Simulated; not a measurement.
# Au4Br4, r2SCAN: a self-consistent calculation at fixed positions

Program: an electronic-structure code (development build), plane waves with its own PAW datasets. The cell matches entry 1510609 of the Crystallography Open Database, at 1.028 times its volume per atom.

## Input

Lengths are in Å, energies in eV and positions fractional. Keys for the starting density, mixing and convergence are left out.

```yaml
crystal:
  lattice:
    - [-3.50226, 3.50226, 4.669008]
    - [3.50226, -3.50226, 4.669008]
    - [3.50226, 3.50226, -4.669008]
  atoms:
    - { symbol: Au, position: [0.0, 0.0, 0.0] }
    - { symbol: Au, position: [0.0, 0.5, 0.0] }
    - { symbol: Au, position: [0.5, 0.0, 0.5] }
    - { symbol: Au, position: [0.0, 0.0, 0.5] }
    - { symbol: Br, position: [0.43, 0.18, 0.25] }
    - { symbol: Br, position: [0.18, 0.43, 0.75] }
    - { symbol: Br, position: [0.57, 0.82, 0.75] }
    - { symbol: Br, position: [0.82, 0.57, 0.25] }
kpoints:
  mp_grid: { grid: [3, 3, 4], shift: [0.0, 0.0, 0.0] }
magnetization:
  spin_polarized: false
scf:
  occupations: { method: fermi_dirac }
  lower_state_search: "off"
hamiltonian:
  pseudopotentials: { kind: paw }
  xc: r2scan
basis:
  ecutwfc: 500
```

## Result

- Free energy: -63826.6329 eV per cell, -7978.3291 eV per atom (its zero depends on the PAW datasets)
- Energy extrapolated to zero smearing: -63826.6329 eV per cell
- Valence electrons: 104
- k-points at the start of the run: 14
- Spin: not polarised

Electrons near each atom are the smooth valence density's integral over a sphere (radii in Å: Au 1.40, Br 1.40). The spheres may overlap, only waves up to 11 Å⁻¹ are summed, and the values aren't ionic charges.

| Atom | Electrons |
|---|---|
| Au 1 | 17.83 |
| Au 2 | 17.83 |
| Au 3 | 17.83 |
| Au 4 | 17.83 |
| Br 5 | 6.20 |
| Br 6 | 6.20 |
| Br 7 | 6.20 |
| Br 8 | 6.20 |

Long-wave Fourier components of the smooth valence density, as its integral over the cell times exp(-iG·r), in electrons:

| h k l | d, Å | Re | Im |
|---|---|---|---|
| 0 1 0 | 5.603 | 27.5 | 0.00 |
| 0 1 -1 | 5.603 | -27.5 | 0.00 |
| 1 0 0 | 5.603 | 27.5 | 0.00 |
| 1 0 -1 | 5.603 | 27.5 | 0.00 |
| 1 -1 -1 | 3.502 | 14.2 | 0.00 |
| 1 -1 1 | 3.502 | -14.2 | 0.00 |
| 1 1 -2 | 3.397 | 10.5 | 0.00 |
| 2 0 -1 | 3.397 | -10.5 | 0.00 |
| 0 2 -1 | 3.397 | 10.5 | 0.00 |
| 1 1 0 | 3.397 | -10.5 | 0.00 |
| 0 1 1 | 2.970 | -25.8 | 0.00 |
| 0 1 -2 | 2.970 | 25.8 | 0.00 |
| 1 0 1 | 2.970 | 25.8 | 0.00 |
| 1 0 -2 | 2.970 | 25.8 | 0.00 |

This state isn't known to be the ground state.
